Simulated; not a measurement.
# O3TiLa, PBE +U with spin-orbit coupling: a self-consistent calculation at fixed positions

Program: an electronic-structure code (development build), plane waves with its own PAW datasets. The cell is strained, with displaced atoms. It was generated, and needn't be a real material.

## Input

Lengths are in Å, energies in eV and positions fractional. Keys for the starting density, mixing and convergence are left out.

```yaml
crystal:
  lattice:
    - [3.787173, -0.038445, 0.006174]
    - [-0.038445, 3.891125, -0.02176]
    - [0.006174, -0.02176, 3.877313]
  atoms:
    - { symbol: O, position: [0.502028, 0.475669, 0.987953] }
    - { symbol: O, position: [0.991764, 0.482066, 0.507588] }
    - { symbol: O, position: [0.490283, 0.974825, 0.497137] }
    - { symbol: Ti, position: [0.52568, 0.460803, 0.487855], spin: 1, spin_axis: [0.63935, 0.15853, 0.7524] }
    - { symbol: La, position: [0.020081, 0.0338, 0.020621] }
kpoints:
  mp_grid: { grid: [5, 5, 5], shift: [0.5, 0.0, 0.5] }
magnetization:
  noncollinear: true
  spin_orbit: true
scf:
  occupations: { method: fermi_dirac }
hamiltonian:
  pseudopotentials: { kind: paw_fr }
  xc: pbe
  hubbard:
    sites: [{ species: Ti, l: d, u_eff: 6.88 }]
    projectors: all-electron-ortho-atomic
basis:
  ecutwfc: 420
```

## Result

- Free energy: -10459.7821 eV per cell, -2091.9564 eV per atom (its zero depends on the PAW datasets)
- Energy extrapolated to zero smearing: -10459.7814 eV per cell
- Valence electrons: 41
- k-points at the start of the run: 125
- Spin: spinor wavefunctions
- Total spin moment of the cell: about (0.1, 0.4, 0.2) μB

Electrons near each atom are the smooth valence density's integral over a sphere (radii in Å: O 0.95, Ti 1.40, La 1.40). The spheres may overlap, only waves up to 11 Å⁻¹ are summed, and the values aren't ionic charges. The spin moments are the program's own, under a smooth weight round each atom that overlaps its neighbours', so an atom can show some of a neighbour's spin and they needn't add up to the total.

| Atom | Electrons | Spin moment (x, y, z), μB |
|---|---|---|
| O 1 | 5.83 | 0.02, 0.06, 0.04 |
| O 2 | 5.88 | 0.00, -0.01, 0.00 |
| O 3 | 5.82 | 0.01, 0.07, 0.04 |
| Ti 4 | 12.61 | 0.08, 0.29, 0.17 |
| La 5 | 8.21 | 0.00, 0.01, 0.01 |

Eigenvalues of the Hubbard occupation matrices (spin and orbital together):

- Ti 4 3d: 0.08 0.10 0.10 0.10 0.10 0.21 0.21 0.24 0.24 0.95

Long-wave Fourier components of the smooth valence density, as the integral over the cell of the density times exp(-iG·r), in electrons:

| h k l | d, Å | Re | Im |
|---|---|---|---|
| 0 1 0 | 3.890 | -7.82 | -3.90 |
| 0 0 1 | 3.877 | -8.00 | -0.86 |
| 1 0 0 | 3.787 | -7.98 | 0.67 |
| 0 1 -1 | 2.762 | 5.86 | 0.62 |
| 1 -1 0 | 2.741 | 5.30 | -2.43 |
| 0 1 1 | 2.731 | 5.43 | -0.46 |
| 1 0 1 | 2.713 | 5.66 | -1.37 |
| 1 0 -1 | 2.705 | 5.58 | -1.44 |
| 1 1 0 | 2.687 | 5.60 | -1.57 |
| 1 -1 1 | 2.249 | 7.51 | 0.76 |
| 1 -1 -1 | 2.228 | 7.63 | 1.73 |
| 1 1 -1 | 2.214 | 6.87 | 1.22 |
| 1 1 1 | 2.203 | 6.67 | 0.22 |
| 0 2 0 | 1.945 | 13.7 | 4.16 |

This state isn't known to be the ground state.
